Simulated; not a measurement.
# Yb2Au2Bi2, RPBE +U with spin-orbit coupling: a self-consistent calculation at fixed positions

Program: an electronic-structure code (development build), plane waves with its own PAW datasets. The cell is a known structure type with other elements put in, at an estimated volume. It was generated, and needn't be a real material.

## Input

Lengths are in Å, energies in eV and positions fractional. Keys for the starting density, mixing and convergence are left out.

```yaml
crystal:
  lattice:
    - [4.571156, 0.0, 0.0]
    - [-2.285578, 3.958742, 0.0]
    - [0.0, 0.0, 8.208983]
  atoms:
    - { symbol: Yb, position: [0.0, 0.0, 0.25] }
    - { symbol: Yb, position: [0.0, 0.0, 0.75] }
    - { symbol: Au, position: [0.3333, 0.6667, 0.044] }
    - { symbol: Au, position: [0.6666, 0.3333, 0.544] }
    - { symbol: Bi, position: [0.3333, 0.6667, 0.48] }
    - { symbol: Bi, position: [0.6666, 0.3333, 0.98] }
kpoints:
  mp_grid: { grid: [5, 5, 3], shift: [0.0, 0.0, 0.0] }
magnetization:
  noncollinear: true
  spin_orbit: true
scf:
  occupations: { method: methfessel_paxton, width: 0.1046 }
hamiltonian:
  pseudopotentials: { kind: paw_fr }
  xc: rpbe
  hubbard:
    projectors: all-electron-ortho-atomic
    sites: [{ species: Yb, l: f, u_eff: 3.53 }]
    double_counting: amf
basis:
  ecutwfc: 420
```

## Result

- Free energy: -78958.4033 eV per cell, -13159.7339 eV per atom (its zero depends on the PAW datasets)
- Energy extrapolated to zero smearing: -78958.4055 eV per cell
- Valence electrons: 116
- k-points at the start of the run: 24
- Spin: spinor wavefunctions, with every site's spin moment under 0.01 μB

Electrons near each atom are the smooth valence density's integral over a sphere (radii in Å: Yb 1.40, Au 1.40, Bi 1.40). The spheres may overlap, only waves up to 11 Å⁻¹ are summed, and the values aren't ionic charges.

| Atom | Electrons |
|---|---|
| Yb 1 | 21.99 |
| Yb 2 | 21.99 |
| Au 3 | 18.02 |
| Au 4 | 18.02 |
| Bi 5 | 13.13 |
| Bi 6 | 13.13 |

Eigenvalues of the Hubbard occupation matrices (spin and orbital together):

- Yb 1 4f: 0.91 0.91 0.99 0.99 0.99 0.99 0.99 0.99 1.00 1.00 1.00 1.00 1.00 1.00
- Yb 2 4f: 0.91 0.91 0.99 0.99 0.99 0.99 0.99 0.99 1.00 1.00 1.00 1.00 1.00 1.00

Long-wave Fourier components of the smooth valence density, as its integral over the cell times exp(-iG·r), in electrons:

| h k l | d, Å | Re | Im |
|---|---|---|---|
| 0 0 2 | 4.104 | 6.62 | -10.1 |
| 0 1 0 | 3.959 | 13.2 | 0.00 |
| 1 0 0 | 3.959 | 13.2 | -0.01 |
| 1 -1 0 | 3.959 | 13.2 | -0.01 |
| 0 1 1 | 3.566 | 8.41 | 6.21 |
| 0 1 -1 | 3.566 | -8.41 | 6.21 |
| 1 0 1 | 3.566 | -8.41 | -6.21 |
| 1 0 -1 | 3.566 | 8.41 | -6.21 |
| 1 -1 1 | 3.566 | 8.41 | 6.21 |
| 1 -1 -1 | 3.566 | -8.41 | 6.21 |
| 0 1 2 | 2.849 | -48.6 | 3.96 |
| 0 1 -2 | 2.849 | -48.6 | -3.96 |
| 1 0 2 | 2.849 | -48.6 | 3.95 |
| 1 0 -2 | 2.849 | -48.6 | -3.97 |

A later search on this cell and these settings reached a state 31 meV per atom lower, so the state above isn't the ground state.
